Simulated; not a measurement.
# IZnBr2O4, PBE: a self-consistent calculation at fixed positions

Program: an electronic-structure code (development build), plane waves with its own PAW datasets. The cell is a known structure type with other elements put in, at an estimated volume. It was generated, and needn't be a real material.

## Input

Lengths are in Å, energies in eV and positions fractional. Keys for the starting density, mixing and convergence are left out.

```yaml
crystal:
  lattice:
    - [3.789239, 0.0, 0.0]
    - [0.0, 3.789239, 0.0]
    - [0.0, 0.0, 9.336685]
  atoms:
    - { symbol: I, position: [0.0, 0.0, 0.5] }
    - { symbol: Zn, position: [0.0, 0.0, 0.0] }
    - { symbol: Br, position: [0.5, 0.5, 0.7429] }
    - { symbol: Br, position: [0.5, 0.5, 0.2571] }
    - { symbol: O, position: [0.5, 0.0, 0.862] }
    - { symbol: O, position: [0.0, 0.5, 0.862] }
    - { symbol: O, position: [0.5, 0.0, 0.138] }
    - { symbol: O, position: [0.0, 0.5, 0.138] }
kpoints:
  mp_grid: { grid: [5, 5, 2], shift: [0.0, 0.0, 0.0] }
magnetization:
  spin_polarized: false
scf:
  occupations: { method: fermi_dirac }
  lower_state_search: "off"
hamiltonian:
  pseudopotentials: { kind: paw }
  xc: pbe
basis:
  ecutwfc: 420
```

## Result

- Free energy: -18654.7226 eV per cell, -2331.8403 eV per atom (its zero depends on the PAW datasets)
- Energy extrapolated to zero smearing: -18654.6576 eV per cell
- Valence electrons: 67
- k-points at the start of the run: 12
- Spin: not polarised

Electrons near each atom are the smooth valence density's integral over a sphere (radii in Å: I 1.40, Zn 1.40, Br 1.40, O 0.95). The spheres may overlap, only waves up to 11 Å⁻¹ are summed, and the values aren't ionic charges.

| Atom | Electrons |
|---|---|
| I 1 | 15.01 |
| Zn 2 | 11.01 |
| Br 3 | 5.83 |
| Br 4 | 5.83 |
| O 5 | 5.42 |
| O 6 | 5.42 |
| O 7 | 5.42 |
| O 8 | 5.42 |

Long-wave Fourier components of the smooth valence density, as its integral over the cell times exp(-iG·r), in electrons:

| h k l | d, Å | Re | Im |
|---|---|---|---|
| 0 0 1 | 9.337 | 9.97 | 0.00 |
| 0 0 2 | 4.668 | 10.8 | 0.00 |
| 0 1 0 | 3.789 | 13.9 | 0.00 |
| 1 0 0 | 3.789 | 13.9 | 0.00 |
| 0 1 1 | 3.511 | -1.98 | 0.00 |
| 0 1 -1 | 3.511 | -1.98 | 0.00 |
| 1 0 1 | 3.511 | -1.98 | 0.00 |
| 1 0 -1 | 3.511 | -1.98 | 0.00 |
| 0 0 3 | 3.112 | -16.5 | 0.00 |
| 0 1 2 | 2.942 | 23.2 | 0.00 |
| 0 1 -2 | 2.942 | 23.2 | 0.00 |
| 1 0 2 | 2.942 | 23.2 | 0.00 |
| 1 0 -2 | 2.942 | 23.2 | 0.00 |
| 1 1 0 | 2.679 | 5.02 | 0.00 |

This state isn't known to be the ground state.
